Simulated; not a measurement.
# Pb8Au8Ho8, PBE: a self-consistent calculation at fixed positions

Program: an electronic-structure code (development build), plane waves with its own PAW datasets. The cell is disordered. It was generated, and needn't be a real material.

## Input

Lengths are in Å, energies in eV and positions fractional. Keys for the starting density, mixing and convergence are left out.

```yaml
crystal:
  lattice:
    - [9.594236, -1.666447, -0.567682]
    - [-0.889992, 8.085182, 2.365976]
    - [-0.019301, -0.155187, 8.154827]
  atoms:
    - { symbol: Pb, position: [0.05728, 0.706759, 0.817215] }
    - { symbol: Pb, position: [0.162275, 0.416137, 0.045972] }
    - { symbol: Pb, position: [0.275754, 0.907788, 0.434916] }
    - { symbol: Pb, position: [0.285389, 0.144257, 0.115451] }
    - { symbol: Pb, position: [0.761824, 0.871713, 0.205984] }
    - { symbol: Pb, position: [0.945058, 0.01203, 0.886647] }
    - { symbol: Pb, position: [0.267896, 0.332195, 0.378111] }
    - { symbol: Pb, position: [0.804938, 0.158366, 0.597541] }
    - { symbol: Au, position: [0.797324, 0.52983, 0.251232] }
    - { symbol: Au, position: [0.641826, 0.08301, 0.890614] }
    - { symbol: Au, position: [0.359208, 0.474749, 0.794169] }
    - { symbol: Au, position: [0.936093, 0.284287, 0.278539] }
    - { symbol: Au, position: [0.511411, 0.044437, 0.599849] }
    - { symbol: Au, position: [0.656919, 0.102521, 0.308389] }
    - { symbol: Au, position: [0.436633, 0.912206, 0.129155] }
    - { symbol: Au, position: [0.887865, 0.30168, 0.942873] }
    - { symbol: Ho, position: [0.594057, 0.371065, 0.010574] }
    - { symbol: Ho, position: [0.977251, 0.945945, 0.490568] }
    - { symbol: Ho, position: [0.488039, 0.655151, 0.44347] }
    - { symbol: Ho, position: [0.756707, 0.495232, 0.624758] }
    - { symbol: Ho, position: [0.115035, 0.69351, 0.19761] }
    - { symbol: Ho, position: [0.66381, 0.779693, 0.779528] }
    - { symbol: Ho, position: [0.084213, 0.444389, 0.600879] }
    - { symbol: Ho, position: [0.255021, 0.102284, 0.746318] }
kpoints:
  mp_grid: { grid: [2, 3, 3], shift: [0.5, 0.0, 0.5] }
magnetization:
  spin_polarized: false
scf:
  occupations: { method: fermi_dirac }
  lower_state_search: "off"
hamiltonian:
  pseudopotentials: { kind: paw }
  xc: pbe
basis:
  ecutwfc: 420
```

## Result

- Free energy: -290984.1723 eV per cell, -12124.3405 eV per atom (its zero depends on the PAW datasets)
- Energy extrapolated to zero smearing: -290981.3671 eV per cell
- Valence electrons: 432
- k-points at the start of the run: 9
- Spin: not polarised

Electrons near each atom are the smooth valence density's integral over a sphere (radii in Å: Pb 1.40, Au 1.40, Ho 1.40). The spheres may overlap, only waves up to 11 Å⁻¹ are summed, and the values aren't ionic charges.

| Atom | Electrons |
|---|---|
| Pb 1 | 12.15 |
| Pb 2 | 12.29 |
| Pb 3 | 12.22 |
| Pb 4 | 12.27 |
| Pb 5 | 12.11 |
| Pb 6 | 12.20 |
| Pb 7 | 12.20 |
| Pb 8 | 12.38 |
| Au 9 | 17.83 |
| Au 10 | 18.00 |
| Au 11 | 17.89 |
| Au 12 | 17.99 |
| Au 13 | 17.97 |
| Au 14 | 17.93 |
| Au 15 | 17.89 |
| Au 16 | 17.98 |
| Ho 17 | 18.97 |
| Ho 18 | 19.01 |
| Ho 19 | 18.95 |
| Ho 20 | 18.99 |
| Ho 21 | 18.97 |
| Ho 22 | 19.00 |
| Ho 23 | 18.99 |
| Ho 24 | 18.97 |

Long-wave Fourier components of the smooth valence density, as its integral over the cell times exp(-iG·r), in electrons:

| h k l | d, Å | Re | Im |
|---|---|---|---|
| 1 0 0 | 9.355 | 3.82 | 27.1 |
| 0 0 1 | 7.872 | -6.24 | 5.74 |
| 0 1 0 | 7.855 | 12.0 | -32.1 |
| 1 -1 0 | 7.058 | -37.7 | 17.4 |
| 0 1 1 | 6.446 | 5.07 | -20.7 |
| 1 0 1 | 6.077 | -8.38 | -4.69 |
| 1 0 -1 | 5.971 | -3.75 | 12.8 |
| 1 -1 -1 | 5.932 | -6.85 | -40.1 |
| 1 1 0 | 5.330 | -20.8 | -4.77 |
| 0 1 -1 | 4.961 | -14.8 | -21.5 |
| 1 1 1 | 4.847 | -11.2 | 16.3 |
| 1 -1 1 | 4.767 | -13.9 | 21.3 |
| 2 0 0 | 4.678 | -14.7 | -13.9 |
| 2 -1 0 | 4.623 | -12.4 | -19.8 |

This state isn't known to be the ground state.
